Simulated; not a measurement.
# CoV4O8, PBE +U: a self-consistent calculation at fixed positions

Program: an electronic-structure code (development build), plane waves with its own PAW datasets. The cell is a known structure type with other elements put in, at an estimated volume. It was generated, and needn't be a real material.

## Input

Lengths are in Å, energies in eV and positions fractional. Keys for the starting density, mixing and convergence are left out.

```yaml
crystal:
  lattice:
    - [0.0, 2.87994864, 0.0]
    - [5.83129706, -1.43997432, 0.0]
    - [-0.64861583, 1.43997432, -7.3851663]
  atoms:
    - { symbol: Co, position: [0.0, 0.0, 0.0] }
    - { symbol: V, position: [0.7576, 0.1556, 0.6404] }
    - { symbol: V, position: [0.2424, 0.8444, 0.3596] }
    - { symbol: V, position: [0.4621, 0.6433, 0.7191] }
    - { symbol: V, position: [0.5379, 0.3567, 0.2809] }
    - { symbol: O, position: [0.1627, 0.1071, 0.7817] }
    - { symbol: O, position: [0.8373, 0.8929, 0.2183] }
    - { symbol: O, position: [0.6446, 0.8274, 0.5382] }
    - { symbol: O, position: [0.3554, 0.1726, 0.4618] }
    - { symbol: O, position: [0.4403, 0.8068, 0.9262] }
    - { symbol: O, position: [0.5597, 0.1932, 0.0738] }
    - { symbol: O, position: [0.8912, 0.476, 0.6936] }
    - { symbol: O, position: [0.1088, 0.524, 0.3064] }
kpoints:
  mp_grid: { grid: [6, 3, 3], shift: [0.5, 0.0, 0.5] }
magnetization:
  spin_polarized: true
scf:
  occupations: { method: fermi_dirac }
hamiltonian:
  pseudopotentials: { kind: paw }
  xc: pbe
  hubbard:
    projectors: all-electron-ortho-atomic
    sites:
      - { species: Co, l: d, u: 6.22, j: 0.84 }
      - { species: V, l: d, u: 6.6, j: 0.91 }
basis:
  ecutwfc: 420
```

## Result

- Free energy: -21299.0926 eV per cell, -1638.3917 eV per atom (its zero depends on the PAW datasets)
- Energy extrapolated to zero smearing: -21299.0516 eV per cell
- Valence electrons: 117
- k-points at the start of the run: 27
- Spin: collinear
- Total spin moment of the cell: about 7.0 μB

Electrons near each atom are the smooth valence density's integral over a sphere (radii in Å: Co 1.39, V 1.40, O 0.95). The spheres may overlap, only waves up to 11 Å⁻¹ are summed, and the values aren't ionic charges. The spin moments are the program's own, from other spheres that don't overlap.

| Atom | Electrons | Spin moment, μB |
|---|---|---|
| Co 1 | 18.58 | 0.16 |
| V 2 | 13.84 | 1.33 |
| V 3 | 13.84 | 1.33 |
| V 4 | 14.47 | 1.21 |
| V 5 | 14.47 | 1.21 |
| O 6 | 5.94 | -0.07 |
| O 7 | 5.94 | -0.07 |
| O 8 | 5.98 | 0.01 |
| O 9 | 5.98 | 0.01 |
| O 10 | 5.86 | -0.06 |
| O 11 | 5.86 | -0.06 |
| O 12 | 6.02 | -0.05 |
| O 13 | 6.02 | -0.05 |

Long-wave Fourier components of the smooth valence density, as its integral over the cell times exp(-iG·r), in electrons:

| h k l | d, Å | Re | Im |
|---|---|---|---|
| 0 0 1 | 7.385 | -6.12 | 0.00 |
| 0 1 0 | 5.809 | 20.9 | 0.00 |
| 0 1 -1 | 4.773 | 14.9 | 0.00 |
| 0 1 1 | 4.383 | 12.1 | 0.00 |
| 0 0 2 | 3.693 | -9.22 | 0.00 |
| 0 1 -2 | 3.248 | 38.0 | 0.00 |
| 0 1 2 | 3.000 | 15.7 | 0.00 |
| 0 2 0 | 2.905 | 1.23 | 0.00 |
| 0 2 -1 | 2.787 | -15.0 | 0.00 |
| 1 0 0 | 2.757 | -4.62 | 0.00 |
| 1 -1 1 | 2.757 | -4.62 | 0.00 |
| 1 0 1 | 2.736 | 4.43 | 0.00 |
| 1 -1 0 | 2.736 | 4.43 | 0.00 |
| 0 2 1 | 2.626 | 39.0 | 0.00 |

This state isn't known to be the ground state.
